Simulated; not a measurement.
# O6Ba2Co2, r2SCAN: a self-consistent calculation at fixed positions

Program: an electronic-structure code (development build), plane waves with its own PAW datasets. The cell is strained, with displaced atoms. It was generated, and needn't be a real material.

## Input

Lengths are in Å, energies in eV and positions fractional. Keys for the starting density, mixing and convergence are left out.

```yaml
crystal:
  lattice:
    - [2.729178, 4.795715, 0.025672]
    - [-2.949131, 4.922705, 0.108494]
    - [-0.071414, 0.066791, 4.849023]
  atoms:
    - { symbol: O, position: [0.848099, 0.848383, 0.282308] }
    - { symbol: O, position: [0.173893, 0.682301, 0.742296] }
    - { symbol: O, position: [0.347255, 0.843219, 0.203904] }
    - { symbol: O, position: [0.139033, 0.164882, 0.782954] }
    - { symbol: O, position: [0.854607, 0.316615, 0.277872] }
    - { symbol: O, position: [0.670652, 0.119995, 0.78128] }
    - { symbol: Ba, position: [0.333026, 0.35785, 0.229717] }
    - { symbol: Ba, position: [0.643728, 0.632552, 0.731076] }
    - { symbol: Co, position: [0.976108, 0.018825, 0.042566] }
    - { symbol: Co, position: [0.057615, 0.969468, 0.529339] }
kpoints:
  mp_grid: { grid: [4, 4, 4], shift: [0.0, 0.0, 0.5] }
magnetization:
  spin_polarized: false
scf:
  occupations: { method: fermi_dirac }
  lower_state_search: "off"
hamiltonian:
  pseudopotentials: { kind: paw }
  xc: r2scan
basis:
  ecutwfc: 500
```

## Result

- Free energy: -25605.2038 eV per cell, -2560.5204 eV per atom (its zero depends on the PAW datasets)
- Energy extrapolated to zero smearing: -25605.0486 eV per cell
- Valence electrons: 90
- k-points at the start of the run: 32
- Spin: not polarised

Electrons near each atom are the smooth valence density's integral over a sphere (radii in Å: O 0.95, Ba 1.40, Co 1.39). The spheres may overlap, only waves up to 11 Å⁻¹ are summed, and the values aren't ionic charges.

| Atom | Electrons |
|---|---|
| O 1 | 5.61 |
| O 2 | 5.69 |
| O 3 | 5.58 |
| O 4 | 5.62 |
| O 5 | 5.61 |
| O 6 | 5.54 |
| Ba 7 | 7.37 |
| Ba 8 | 7.41 |
| Co 9 | 17.68 |
| Co 10 | 17.55 |

Long-wave Fourier components of the smooth valence density, as its integral over the cell times exp(-iG·r), in electrons:

| h k l | d, Å | Re | Im |
|---|---|---|---|
| 0 1 0 | 4.995 | 29.4 | 1.38 |
| 1 1 0 | 4.854 | 31.6 | -2.68 |
| 0 0 1 | 4.846 | 1.20 | -0.98 |
| 1 0 0 | 4.806 | 28.0 | -3.41 |
| 0 1 1 | 3.547 | 0.50 | -6.28 |
| 1 1 1 | 3.476 | 0.80 | 1.92 |
| 1 0 -1 | 3.431 | -3.28 | 5.02 |
| 0 1 -1 | 3.413 | 2.76 | -4.56 |
| 1 0 1 | 3.394 | 0.69 | 1.58 |
| 1 1 -1 | 3.385 | -0.61 | 1.96 |
| 1 2 0 | 2.866 | 20.6 | 2.43 |
| 1 -1 0 | 2.836 | 19.5 | 0.09 |
| 2 1 0 | 2.759 | 19.3 | -4.75 |
| 1 2 1 | 2.509 | -2.11 | -3.20 |

This state isn't known to be the ground state.
